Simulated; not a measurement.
# Sc2B2S2C2, PBE: a self-consistent calculation at fixed positions

Program: an electronic-structure code (development build), plane waves with its own PAW datasets. The cell is a known structure type with other elements put in, at an estimated volume. It was generated, and needn't be a real material.

## Input

Lengths are in Å, energies in eV and positions fractional. Keys for the starting density, mixing and convergence are left out.

```yaml
crystal:
  lattice:
    - [1.667617, 2.888392, 0.0]
    - [-1.667617, 2.888392, 0.0]
    - [0.0, -1.925594, 10.270659]
  atoms:
    - { symbol: Sc, position: [0.0, 0.0, 0.0] }
    - { symbol: Sc, position: [0.5, 0.5, 0.5] }
    - { symbol: B, position: [0.73919, 0.73919, 0.21757] }
    - { symbol: B, position: [0.26081, 0.26081, 0.78243] }
    - { symbol: S, position: [0.19972, 0.19972, 0.59916] }
    - { symbol: S, position: [0.80028, 0.80028, 0.40084] }
    - { symbol: C, position: [0.61816, 0.61816, 0.85448] }
    - { symbol: C, position: [0.38184, 0.38184, 0.14552] }
kpoints:
  mp_grid: { grid: [6, 6, 2], shift: [0.5, 0.5, 0.0] }
magnetization:
  spin_polarized: false
scf:
  occupations: { method: fermi_dirac, width: 0.1418 }
  lower_state_search: "off"
hamiltonian:
  pseudopotentials: { kind: paw }
  xc: pbe
basis:
  ecutwfc: 420
```

## Result

- Free energy: -6886.0056 eV per cell, -860.7507 eV per atom (its zero depends on the PAW datasets)
- Energy extrapolated to zero smearing: -6885.9676 eV per cell
- Valence electrons: 48
- k-points at the start of the run: 24
- Spin: not polarised

Electrons near each atom are the smooth valence density's integral over a sphere (radii in Å: Sc 1.40, B 1.15, S 1.32, C 1.06). The spheres may overlap, only waves up to 11 Å⁻¹ are summed, and the values aren't ionic charges.

| Atom | Electrons |
|---|---|
| Sc 1 | 9.57 |
| Sc 2 | 11.33 |
| B 3 | 2.60 |
| B 4 | 2.60 |
| S 5 | 6.10 |
| S 6 | 6.10 |
| C 7 | 3.53 |
| C 8 | 3.53 |

Long-wave Fourier components of the smooth valence density, as its integral over the cell times exp(-iG·r), in electrons:

| h k l | d, Å | Re | Im |
|---|---|---|---|
| 0 0 1 | 10.271 | -3.28 | 0.00 |
| 0 0 2 | 5.135 | 14.7 | 0.00 |
| 0 0 3 | 3.424 | -5.02 | 0.00 |
| 1 0 0 | 2.876 | -2.12 | 0.00 |
| 0 1 0 | 2.876 | -2.12 | 0.00 |
| 1 1 -1 | 2.876 | -2.12 | 0.00 |
| 0 1 -1 | 2.839 | 6.30 | 0.00 |
| 1 0 -1 | 2.839 | 6.30 | 0.00 |
| 1 1 0 | 2.839 | 6.30 | 0.00 |
| 0 1 1 | 2.704 | 10.8 | 0.00 |
| 1 0 1 | 2.704 | 10.8 | 0.00 |
| 1 1 -2 | 2.704 | 10.8 | 0.00 |
| 0 1 -2 | 2.615 | 6.62 | 0.00 |
| 1 0 -2 | 2.615 | 6.62 | 0.00 |

This state isn't known to be the ground state.
